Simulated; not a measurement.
# Mn4Co4Si4, PBE: a self-consistent calculation at fixed positions

Program: an electronic-structure code (development build), plane waves with its own PAW datasets. The cell is a crystal's, with a point defect. It was generated, and needn't be a real material.

## Input

Lengths are in Å, energies in eV and positions fractional. Keys for the starting density, mixing and convergence are left out.

```yaml
crystal:
  lattice:
    - [5.804147, 0.005668, 0.069484]
    - [0.003596, 3.881133, -0.028858]
    - [0.081831, -0.05358, 6.964662]
  atoms:
    - { symbol: Mn, position: [0.989031, 0.27299, 0.178311] }
    - { symbol: Mn, position: [0.483528, 0.753215, 0.711964] }
    - { symbol: Co, position: [0.491174, 0.206151, 0.325756] }
    - { symbol: Mn, position: [0.960186, 0.69966, 0.833577] }
    - { symbol: Co, position: [0.134204, 0.218926, 0.55613] }
    - { symbol: Co, position: [0.373756, 0.772485, 0.060776] }
    - { symbol: Co, position: [0.658909, 0.263411, 0.940084] }
    - { symbol: Mn, position: [0.858516, 0.741051, 0.462748] }
    - { symbol: Si, position: [0.765068, 0.247807, 0.634946] }
    - { symbol: Si, position: [0.75638, 0.774391, 0.118245] }
    - { symbol: Si, position: [0.235401, 0.298531, 0.90378] }
    - { symbol: Si, position: [0.249138, 0.746069, 0.404503] }
kpoints:
  mp_grid: { grid: [3, 5, 3], shift: [0.5, 0.5, 0.0] }
magnetization:
  spin_polarized: false
scf:
  occupations: { method: fermi_dirac }
  lower_state_search: "off"
hamiltonian:
  pseudopotentials: { kind: paw }
  xc: pbe
basis:
  ecutwfc: 420
```

## Result

- Free energy: -38643.6258 eV per cell, -3220.3021 eV per atom (its zero depends on the PAW datasets)
- Energy extrapolated to zero smearing: -38643.2843 eV per cell
- Valence electrons: 144
- k-points at the start of the run: 23
- Spin: not polarised

Electrons near each atom are the smooth valence density's integral over a sphere (radii in Å: Mn 1.40, Co 1.39, Si 1.40). The spheres may overlap, only waves up to 11 Å⁻¹ are summed, and the values aren't ionic charges.

| Atom | Electrons |
|---|---|
| Mn 1 | 14.59 |
| Mn 2 | 14.43 |
| Co 3 | 16.50 |
| Mn 4 | 14.69 |
| Co 5 | 17.08 |
| Co 6 | 16.98 |
| Co 7 | 17.08 |
| Mn 8 | 14.90 |
| Si 9 | 3.98 |
| Si 10 | 3.92 |
| Si 11 | 3.73 |
| Si 12 | 3.80 |

Long-wave Fourier components of the smooth valence density, as the integral over the cell of the density times exp(-iG·r), in electrons:

| h k l | d, Å | Re | Im |
|---|---|---|---|
| 0 0 1 | 6.963 | 3.81 | 1.28 |
| 1 0 0 | 5.803 | -2.26 | 2.85 |
| 1 0 1 | 4.511 | -16.6 | 8.28 |
| 1 0 -1 | 4.407 | -8.60 | 2.56 |
| 0 1 0 | 3.881 | 1.19 | -4.04 |
| 0 0 2 | 3.481 | 10.7 | 2.77 |
| 0 1 -1 | 3.412 | 15.2 | 9.88 |
| 0 1 1 | 3.368 | -26.2 | -0.26 |
| 1 1 0 | 3.229 | -7.25 | -8.01 |
| 1 -1 0 | 3.223 | -8.94 | -2.28 |
| 1 0 2 | 3.017 | -14.6 | -5.95 |
| 1 0 -2 | 2.954 | 26.6 | 6.04 |
| 1 -1 1 | 2.954 | -34.0 | 7.63 |
| 1 1 1 | 2.930 | 30.6 | -1.78 |

This state isn't known to be the ground state. Spin polarisation was switched off, and a magnetic state may lie much lower.
